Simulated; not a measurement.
# SrTl, r2SCAN: a self-consistent calculation at fixed positions

Program: an electronic-structure code (development build), plane waves with its own PAW datasets. The cell matches entry 9008824 of the Crystallography Open Database, at 1.005 times its volume per atom.

## Input

Lengths are in Å, energies in eV and positions fractional. Keys for the starting density, mixing and convergence are left out.

```yaml
crystal:
  lattice:
    - [4.03087908, 0.0, 0.0]
    - [0.0, 4.03087908, 0.0]
    - [0.0, 0.0, 4.03087908]
  atoms:
    - { symbol: Sr, position: [0.0, 0.0, 0.0] }
    - { symbol: Tl, position: [0.5, 0.5, 0.5] }
kpoints:
  mp_grid: { grid: [5, 5, 5], shift: [0.5, 0.5, 0.5] }
magnetization:
  spin_polarized: false
scf:
  occupations: { method: gaussian, width: 0.0452 }
  lower_state_search: "off"
hamiltonian:
  pseudopotentials: { kind: paw }
  xc: r2scan
basis:
  ecutwfc: 500
```

## Result

- Free energy: -15014.7386 eV per cell, -7507.3693 eV per atom (its zero depends on the PAW datasets)
- Energy extrapolated to zero smearing: -15014.7361 eV per cell
- Valence electrons: 23
- k-points at the start of the run: 10
- Spin: not polarised

Electrons near each atom are the smooth valence density's integral over a sphere (radii in Å: Sr 1.40, Tl 1.40). The spheres may overlap, only waves up to 11 Å⁻¹ are summed, and the values aren't ionic charges.

| Atom | Electrons |
|---|---|
| Sr 1 | 8.02 |
| Tl 2 | 11.33 |

Long-wave Fourier components of the smooth valence density, as its integral over the cell times exp(-iG·r), in electrons:

| h k l | d, Å | Re | Im |
|---|---|---|---|
| 0 0 1 | 4.031 | -2.91 | 0.00 |
| 0 1 0 | 4.031 | -2.91 | 0.00 |
| 1 0 0 | 4.031 | -2.91 | 0.00 |
| 0 1 1 | 2.850 | 10.8 | 0.00 |
| 0 1 -1 | 2.850 | 10.8 | 0.00 |
| 1 0 1 | 2.850 | 10.8 | 0.00 |
| 1 0 -1 | 2.850 | 10.8 | 0.00 |
| 1 1 0 | 2.850 | 10.8 | 0.00 |
| 1 -1 0 | 2.850 | 10.8 | 0.00 |
| 1 1 1 | 2.327 | -1.58 | 0.00 |
| 1 1 -1 | 2.327 | -1.58 | 0.00 |
| 1 -1 1 | 2.327 | -1.58 | 0.00 |
| 1 -1 -1 | 2.327 | -1.58 | 0.00 |
| 0 0 2 | 2.015 | 6.23 | 0.00 |

This state isn't known to be the ground state.
